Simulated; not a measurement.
# CuCO4, HSE06: a self-consistent calculation at fixed positions

Program: an electronic-structure code (development build), plane waves with its own PAW datasets. The cell is a known structure type with other elements put in, at an estimated volume. It was generated, and needn't be a real material.

## Input

Lengths are in Å, energies in eV and positions fractional. Keys for the starting density, mixing and convergence are left out.

```yaml
crystal:
  lattice:
    - [-2.19244597, 2.19244597, 2.97231565]
    - [2.19244597, -2.19244597, 2.97231565]
    - [2.19244597, 2.19244597, -2.97231565]
  atoms:
    - { symbol: Cu, position: [0.5, 0.5, 0.0], spin: 1.0 }
    - { symbol: C, position: [0.0, 0.0, 0.0] }
    - { symbol: O, position: [0.2912, 0.2912, 0.3306] }
    - { symbol: O, position: [0.7088, 0.0394, 0.0] }
    - { symbol: O, position: [0.9606, 0.9606, 0.6694] }
    - { symbol: O, position: [0.0394, 0.7088, 0.0] }
kpoints:
  mp_grid: { grid: [5, 5, 6], shift: [0, 0, 0] }
magnetization:
  spin_polarized: true
scf:
  occupations: { method: fermi_dirac }
hamiltonian:
  pseudopotentials: { kind: paw }
  xc: hse06
basis:
  ecutwfc: 420
```

## Result

- Free energy: -9134.1459 eV per cell, -1522.3577 eV per atom (its zero depends on the PAW datasets)
- Energy extrapolated to zero smearing: -9134.1451 eV per cell
- Valence electrons: 47
- k-points at the start of the run: 48
- Spin: collinear
- Total spin moment of the cell: about 3.0 μB

Electrons near each atom are the smooth valence density's integral over a sphere (radii in Å: Cu 1.40, C 1.06, O 0.95). The spheres may overlap, only waves up to 11 Å⁻¹ are summed, and the values aren't ionic charges. The spin moments are the program's own, from other spheres that don't overlap.

| Atom | Electrons | Spin moment, μB |
|---|---|---|
| Cu 1 | 17.96 | 0.80 |
| C 2 | 7.32 | -0.02 |
| O 3 | 5.94 | 0.31 |
| O 4 | 5.88 | 0.40 |
| O 5 | 5.94 | 0.31 |
| O 6 | 5.88 | 0.40 |

Long-wave Fourier components of the smooth valence density, as its integral over the cell times exp(-iG·r), in electrons:

| h k l | d, Å | Re | Im |
|---|---|---|---|
| 0 1 0 | 3.529 | -6.08 | -0.04 |
| 0 1 -1 | 3.529 | -6.08 | -0.04 |
| 1 0 0 | 3.529 | -6.08 | -0.04 |
| 1 0 -1 | 3.529 | -6.08 | -0.04 |
| 0 0 1 | 3.101 | 21.2 | 0.00 |
| 1 -1 0 | 3.101 | 21.3 | 0.00 |
| 1 1 -1 | 2.972 | 16.0 | -0.21 |
| 1 -1 1 | 2.192 | 6.97 | 0.00 |
| 1 -1 -1 | 2.192 | 6.97 | 0.00 |
| 0 2 -1 | 2.146 | 13.2 | -9.79 |
| 1 1 0 | 2.146 | 13.2 | 9.89 |
| 1 1 -2 | 2.146 | 13.2 | 9.89 |
| 2 0 -1 | 2.146 | 13.2 | -9.79 |
| 2 -1 -1 | 1.862 | -11.7 | -5.82 |

This state isn't known to be the ground state.
